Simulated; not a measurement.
# BaP2Mn2Si4Co2Tb2, r2SCAN: a self-consistent calculation at fixed positions

Program: an electronic-structure code (development build), plane waves with its own PAW datasets. The cell is a stack of two films. It was generated, and needn't be a real material.

## Input

Lengths are in Å, energies in eV and positions fractional. Keys for the starting density, mixing and convergence are left out.

```yaml
crystal:
  lattice:
    - [4.002988, -0.041231, 0.063605]
    - [0.040914, -3.975957, -0.014881]
    - [0.2394, 0.056444, 14.898925]
  atoms:
    - { symbol: Ba, position: [0.308058, 0.10033, 0.172183] }
    - { symbol: P, position: [0.904206, 0.622487, 0.2923] }
    - { symbol: P, position: [0.80039, 0.566261, 0.042384] }
    - { symbol: Mn, position: [0.820139, 0.165056, 0.357047] }
    - { symbol: Mn, position: [0.280188, 0.598215, 0.397433] }
    - { symbol: Si, position: [0.411979, 0.805002, 0.714895] }
    - { symbol: Si, position: [0.901963, 0.293583, 0.725247] }
    - { symbol: Co, position: [0.949526, 0.85106, 0.624498] }
    - { symbol: Co, position: [0.398952, 0.265304, 0.788824] }
    - { symbol: Tb, position: [0.894101, 0.850774, 0.866512] }
    - { symbol: Tb, position: [0.420762, 0.38021, 0.557201] }
    - { symbol: Si, position: [0.933146, 0.803359, 0.505459] }
    - { symbol: Si, position: [0.457524, 0.339449, 0.918972] }
kpoints:
  mp_grid: { grid: [5, 5, 2], shift: [0.5, 0.5, 0.0] }
magnetization:
  spin_polarized: false
scf:
  occupations: { method: fermi_dirac }
  lower_state_search: standard
hamiltonian:
  pseudopotentials: { kind: paw }
  xc: r2scan
basis:
  ecutwfc: 500
```

## Result

- Free energy: -48013.0839 eV per cell, -3693.3141 eV per atom (its zero depends on the PAW datasets)
- Energy extrapolated to zero smearing: -48012.8412 eV per cell
- Valence electrons: 138
- k-points at the start of the run: 26
- Spin: not polarised

Electrons near each atom are the smooth valence density's integral over a sphere (radii in Å: Ba 1.40, P 1.39, Mn 1.40, Si 1.40, Co 1.39, Tb 1.40). The spheres may overlap, only waves up to 11 Å⁻¹ are summed, and the values aren't ionic charges.

| Atom | Electrons |
|---|---|
| Ba 1 | 7.39 |
| P 2 | 5.02 |
| P 3 | 4.31 |
| Mn 4 | 14.69 |
| Mn 5 | 14.71 |
| Si 6 | 3.79 |
| Si 7 | 3.79 |
| Co 8 | 17.57 |
| Co 9 | 17.78 |
| Tb 10 | 16.98 |
| Tb 11 | 16.98 |
| Si 12 | 4.77 |
| Si 13 | 3.72 |

Long-wave Fourier components of the smooth valence density, as its integral over the cell times exp(-iG·r), in electrons:

| h k l | d, Å | Re | Im |
|---|---|---|---|
| 0 0 1 | 14.893 | -27.9 | 23.2 |
| 0 0 2 | 7.446 | -7.81 | 17.8 |
| 0 0 3 | 4.964 | -4.16 | 3.54 |
| 1 0 0 | 4.001 | 5.03 | -3.16 |
| 0 1 0 | 3.975 | 0.78 | -4.14 |
| 1 0 1 | 3.895 | 1.53 | 5.98 |
| 0 1 -1 | 3.849 | 13.8 | -5.48 |
| 1 0 -1 | 3.833 | 0.29 | 10.3 |
| 0 1 1 | 3.833 | 7.99 | 8.35 |
| 0 0 4 | 3.723 | -33.6 | -23.6 |
| 1 0 2 | 3.572 | -6.98 | 2.63 |
| 0 1 -2 | 3.519 | -16.4 | 11.9 |
| 0 1 2 | 3.495 | -9.57 | 8.60 |
| 1 0 -2 | 3.478 | 4.70 | -3.17 |

This state isn't known to be the ground state.
